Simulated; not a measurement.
# Hg2Cs4Se4, a composed functional: a self-consistent calculation at fixed positions

Program: an electronic-structure code (development build), plane waves with its own PAW datasets. The cell is strained, with displaced atoms. It was generated, and needn't be a real material.

## Input

Lengths are in Å, energies in eV and positions fractional. Keys for the starting density, mixing and convergence are left out.

```yaml
crystal:
  lattice:
    - [8.196495, 0.091632, -0.120794]
    - [0.115649, 10.169533, 0.012374]
    - [-0.069528, 0.005643, 4.649143]
  atoms:
    - { symbol: Hg, position: [0.492576, 0.513701, 0.010992] }
    - { symbol: Hg, position: [0.010122, 0.004797, 0.02168] }
    - { symbol: Cs, position: [0.396469, 0.838419, 0.478206] }
    - { symbol: Cs, position: [0.613635, 0.17105, 0.467237] }
    - { symbol: Cs, position: [0.895805, 0.677575, 0.490074] }
    - { symbol: Cs, position: [0.110014, 0.344705, 0.477845] }
    - { symbol: Se, position: [0.243123, 0.606498, 0.037262] }
    - { symbol: Se, position: [0.756586, 0.422685, 0.995167] }
    - { symbol: Se, position: [0.729634, 0.909479, 0.024143] }
    - { symbol: Se, position: [0.250458, 0.099651, 0.023067] }
kpoints:
  mp_grid: { grid: [2, 1, 3], shift: [0, 0, 0] }
magnetization:
  spin_polarized: false
scf:
  occupations: { method: fermi_dirac, width: 0.1444 }
hamiltonian:
  pseudopotentials: { kind: paw }
  xc:
    exchange: pbe
    correlation: pbe
    exx: { coeff: 0.379, omega: 0.259 }
basis:
  ecutwfc: 420
```

## Result

The hybrid ran on the mesh above. Its free energy and density were then corrected to a 3×2×4 mesh, by adding the change that a PBE run showed between the two meshes.

- Free energy: -72244.0203 eV per cell, -7224.4020 eV per atom (its zero depends on the PAW datasets)
- Valence electrons: 140
- k-points at the start of the run: 4
- Spin: not polarised

Electrons near each atom are the smooth valence density's integral over a sphere (radii in Å: Hg 1.40, Cs 1.40, Se 1.40). The spheres may overlap, only waves up to 11 Å⁻¹ are summed, and the values aren't ionic charges.

| Atom | Electrons |
|---|---|
| Hg 1 | 18.89 |
| Hg 2 | 18.81 |
| Cs 3 | 6.71 |
| Cs 4 | 6.70 |
| Cs 5 | 6.71 |
| Cs 6 | 6.70 |
| Se 7 | 15.27 |
| Se 8 | 15.15 |
| Se 9 | 15.04 |
| Se 10 | 15.30 |

Long-wave Fourier components of the smooth valence density, as its integral over the cell times exp(-iG·r), in electrons:

| h k l | d, Å | Re | Im |
|---|---|---|---|
| 0 1 0 | 10.168 | -0.17 | 3.06 |
| 1 0 0 | 8.192 | -0.63 | -1.94 |
| 1 1 0 | 6.451 | 21.7 | -3.35 |
| 1 -1 0 | 6.310 | 22.4 | 1.66 |
| 0 2 0 | 5.084 | 42.9 | -5.33 |
| 0 0 1 | 4.648 | 64.2 | -13.0 |
| 1 2 0 | 4.364 | -37.9 | 3.09 |
| 1 -2 0 | 4.277 | 37.4 | 2.78 |
| 0 1 1 | 4.232 | 1.25 | -0.78 |
| 0 1 -1 | 4.222 | -1.63 | 4.27 |
| 2 0 0 | 4.096 | -17.4 | -4.01 |
| 1 0 -1 | 4.095 | 2.68 | -1.14 |
| 1 0 1 | 3.992 | -4.27 | -1.85 |
| 2 1 0 | 3.829 | -12.1 | -4.70 |

This state isn't known to be the ground state.
